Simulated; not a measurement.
# SiTi2Er3Mn3, PBE: a self-consistent calculation at fixed positions

Program: an electronic-structure code (development build), plane waves with its own PAW datasets. The cell is a known structure type with other elements put in, at an estimated volume. It was generated, and needn't be a real material.

## Input

Lengths are in Å, energies in eV and positions fractional. Keys for the starting density, mixing and convergence are left out.

```yaml
crystal:
  lattice:
    - [3.46485688, 6.00130649, 0.0]
    - [-3.46485688, 6.00130649, 0.0]
    - [0.0, 0.0, 4.22536204]
  atoms:
    - { symbol: Si, position: [0.0, 0.0, 0.5] }
    - { symbol: Ti, position: [0.3333, 0.3334, 0.0], spin: 1.0 }
    - { symbol: Ti, position: [0.6667, 0.6666, 0.0], spin: -1.0 }
    - { symbol: Er, position: [0.569, 0.431, 0.5], spin: 3.0 }
    - { symbol: Er, position: [0.431, 0.0, 0.5], spin: -3.0 }
    - { symbol: Er, position: [0.0, 0.569, 0.5], spin: 3.0 }
    - { symbol: Mn, position: [0.261, 0.739, 0.0], spin: -4.5 }
    - { symbol: Mn, position: [0.739, 0.0, 0.0], spin: 4.5 }
    - { symbol: Mn, position: [0.0, 0.261, 0.0], spin: -4.5 }
kpoints:
  mp_grid: { grid: [3, 3, 4], shift: [0.0, 0.0, 0.5] }
magnetization:
  spin_polarized: true
scf:
  occupations: { method: methfessel_paxton, width: 0.0258 }
hamiltonian:
  pseudopotentials: { kind: paw }
  xc: pbe
basis:
  ecutwfc: 420
```

## Result

- Free energy: -53591.2546 eV per cell, -5954.5838 eV per atom (its zero depends on the PAW datasets)
- Energy extrapolated to zero smearing: -53591.2547 eV per cell
- Valence electrons: 139
- k-points at the start of the run: 18 (the crystal's symmetry wasn't imposed)
- Spin: collinear
- Total spin moment of the cell: about -14.9 μB

Electrons near each atom are the smooth valence density's integral over a sphere (radii in Å: Si 1.40, Ti 1.40, Er 1.40, Mn 1.40). The spheres may overlap, only waves up to 11 Å⁻¹ are summed, and the values aren't ionic charges. The spin moments are the program's own, from other spheres that don't overlap.

| Atom | Electrons | Spin moment, μB |
|---|---|---|
| Si 1 | 3.22 | 0.14 |
| Ti 2 | 11.09 | 0.80 |
| Ti 3 | 11.09 | 0.80 |
| Er 4 | 20.05 | -2.54 |
| Er 5 | 20.05 | -2.54 |
| Er 6 | 20.05 | -2.54 |
| Mn 7 | 14.28 | -3.10 |
| Mn 8 | 14.27 | -3.10 |
| Mn 9 | 14.28 | -3.10 |

Long-wave Fourier components of the smooth valence density, as its integral over the cell times exp(-iG·r), in electrons:

| h k l | d, Å | Re | Im |
|---|---|---|---|
| 0 1 0 | 6.001 | -11.7 | 0.00 |
| 1 0 0 | 6.001 | -11.7 | 0.00 |
| 1 1 0 | 6.001 | -11.7 | 0.00 |
| 0 0 1 | 4.225 | 0.91 | 0.00 |
| 1 -1 0 | 3.465 | -13.4 | -1.18 |
| 1 2 0 | 3.465 | -13.4 | -1.18 |
| 2 1 0 | 3.465 | -13.4 | 1.18 |
| 0 1 1 | 3.455 | 12.8 | -0.01 |
| 0 1 -1 | 3.455 | 12.8 | 0.01 |
| 1 0 1 | 3.455 | 12.8 | 0.00 |
| 1 0 -1 | 3.455 | 12.8 | 0.00 |
| 1 1 1 | 3.455 | 12.8 | 0.00 |
| 1 1 -1 | 3.455 | 12.8 | 0.00 |
| 0 2 0 | 3.001 | 16.8 | 0.00 |

This state isn't known to be the ground state. An open f shell has many self-consistent states, and a run often ends in a higher one.
